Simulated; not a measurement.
# Na2Fe2O4, r2SCAN: a self-consistent calculation at fixed positions

Program: an electronic-structure code (development build), plane waves with its own PAW datasets. The cell matches entry 1010644 of the Crystallography Open Database, at 0.972 times its volume per atom.

## Input

Lengths are in Å, energies in eV and positions fractional. Keys for the starting density, mixing and convergence are left out.

```yaml
crystal:
  lattice:
    - [11.07548993, 0.0, 0.0]
    - [4.73026448, 2.87943916, 0.0]
    - [4.73026448, 1.32650291, 2.55569407]
  atoms:
    - { symbol: Na, position: [0.0, 0.0, 0.0] }
    - { symbol: Na, position: [0.5, 0.0, 0.0] }
    - { symbol: Fe, position: [0.25, 0.5, 0.5], spin: 4.0 }
    - { symbol: Fe, position: [0.75, 0.5, 0.5], spin: -4.0 }
    - { symbol: O, position: [0.111, 0.222, 0.222] }
    - { symbol: O, position: [0.611, 0.222, 0.222] }
    - { symbol: O, position: [0.389, 0.778, 0.778] }
    - { symbol: O, position: [0.889, 0.778, 0.778] }
kpoints:
  mp_grid: { grid: [4, 7, 7], shift: [0.5, 0.0, 0.0] }
magnetization:
  spin_polarized: true
scf:
  occupations: { method: gaussian, width: 0.0512 }
hamiltonian:
  pseudopotentials: { kind: paw }
  xc: r2scan
basis:
  ecutwfc: 500
```

## Result

- Free energy: -14225.2865 eV per cell, -1778.1608 eV per atom (its zero depends on the PAW datasets)
- Energy extrapolated to zero smearing: -14225.2865 eV per cell
- Valence electrons: 74
- k-points at the start of the run: 56
- Spin: collinear
- Total spin moment of the cell: about 0.0 μB

Electrons near each atom are the smooth valence density's integral over a sphere (radii in Å: Na 1.40, Fe 1.40, O 0.95). The spheres may overlap, only waves up to 11 Å⁻¹ are summed, and the values aren't ionic charges. The spin moments are the program's own, from other spheres that don't overlap.

| Atom | Electrons | Spin moment, μB |
|---|---|---|
| Na 1 | 8.44 | 0.00 |
| Na 2 | 8.44 | 0.00 |
| Fe 3 | 16.57 | 3.74 |
| Fe 4 | 16.57 | -3.74 |
| O 5 | 5.83 | 0.09 |
| O 6 | 5.83 | -0.09 |
| O 7 | 5.83 | 0.09 |
| O 8 | 5.83 | -0.09 |

Long-wave Fourier components of the smooth valence density, as its integral over the cell times exp(-iG·r), in electrons:

| h k l | d, Å | Re | Im |
|---|---|---|---|
| 2 1 1 | 5.262 | -23.2 | 0.00 |
| 4 2 2 | 2.631 | 24.9 | 0.00 |
| 2 0 0 | 2.556 | -5.08 | 0.00 |
| 0 1 0 | 2.556 | -5.09 | 0.00 |
| 0 0 1 | 2.556 | -5.09 | 0.00 |
| 0 1 1 | 2.461 | 17.3 | 0.00 |
| 2 0 1 | 2.461 | 17.3 | 0.00 |
| 2 1 0 | 2.461 | 17.3 | 0.00 |
| 4 1 1 | 2.165 | 39.7 | 0.00 |
| 2 2 1 | 2.165 | 39.7 | 0.00 |
| 2 1 2 | 2.165 | 39.7 | 0.00 |
| 4 1 2 | 2.002 | 3.30 | 0.00 |
| 4 2 1 | 2.002 | 3.30 | 0.00 |
| 2 2 2 | 2.002 | 3.27 | 0.00 |

This state isn't known to be the ground state.
